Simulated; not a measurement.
# As2Fe2Li2, a composed functional: a self-consistent calculation at fixed positions

Program: an electronic-structure code (development build), plane waves with its own PAW datasets. The cell is strained, with displaced atoms. It was generated, and needn't be a real material.

## Input

Lengths are in Å, energies in eV and positions fractional. Keys for the starting density, mixing and convergence are left out.

```yaml
crystal:
  lattice:
    - [3.675829, 0.00603, 0.013509]
    - [0.00603, 3.753394, -0.06263]
    - [0.022643, -0.104973, 6.237535]
  atoms:
    - { symbol: As, position: [0.266188, 0.270036, 0.221563] }
    - { symbol: As, position: [0.702579, 0.707515, 0.77677] }
    - { symbol: Fe, position: [0.725919, 0.224163, 0.967985] }
    - { symbol: Fe, position: [0.268887, 0.72894, 0.967717] }
    - { symbol: Li, position: [0.277979, 0.288937, 0.672786] }
    - { symbol: Li, position: [0.725339, 0.753339, 0.326137] }
kpoints:
  mp_grid: { grid: [3, 3, 2], shift: [0, 0, 0] }
magnetization:
  spin_polarized: false
scf:
  occupations: { method: fermi_dirac }
hamiltonian:
  pseudopotentials: { kind: paw }
  xc:
    exchange: hjs_pbesol
    correlation: pbesol
    exx: { coeff: 0.288, omega: 0.165 }
basis:
  ecutwfc: 420
```

## Result

The hybrid ran on the mesh above. Its free energy and density were then corrected to a 5×5×3 mesh, by adding the change that a PBEsol run showed between the two meshes.

- Free energy: -18978.2490 eV per cell, -3163.0415 eV per atom (its zero depends on the PAW datasets)
- Valence electrons: 68
- k-points at the start of the run: 10
- Spin: not polarised

Electrons near each atom are the smooth valence density's integral over a sphere (radii in Å: As 1.40, Fe 1.40, Li 1.40). The spheres may overlap, only waves up to 11 Å⁻¹ are summed, and the values aren't ionic charges.

| Atom | Electrons |
|---|---|
| As 1 | 14.31 |
| As 2 | 15.03 |
| Fe 3 | 16.37 |
| Fe 4 | 16.56 |
| Li 5 | 3.10 |
| Li 6 | 2.74 |

Long-wave Fourier components of the smooth valence density, as its integral over the cell times exp(-iG·r), in electrons:

| h k l | d, Å | Re | Im |
|---|---|---|---|
| 0 0 1 | 6.235 | 31.2 | 5.92 |
| 0 1 0 | 3.752 | -4.58 | -0.23 |
| 1 0 0 | 3.676 | -8.64 | -0.53 |
| 0 1 -1 | 3.263 | 16.9 | 1.79 |
| 1 0 1 | 3.177 | -20.2 | -2.82 |
| 0 1 1 | 3.168 | -16.9 | -1.89 |
| 1 0 -1 | 3.156 | 13.0 | 2.50 |
| 0 0 2 | 3.117 | -0.05 | 9.03 |
| 1 1 0 | 2.630 | 0.70 | 1.02 |
| 1 -1 0 | 2.621 | 0.96 | 3.71 |
| 1 -1 1 | 2.441 | -18.3 | -1.43 |
| 1 1 -1 | 2.439 | 12.8 | -2.63 |
| 0 1 -2 | 2.438 | 12.0 | 0.06 |
| 1 1 1 | 2.408 | 22.7 | 7.56 |

This state isn't known to be the ground state.
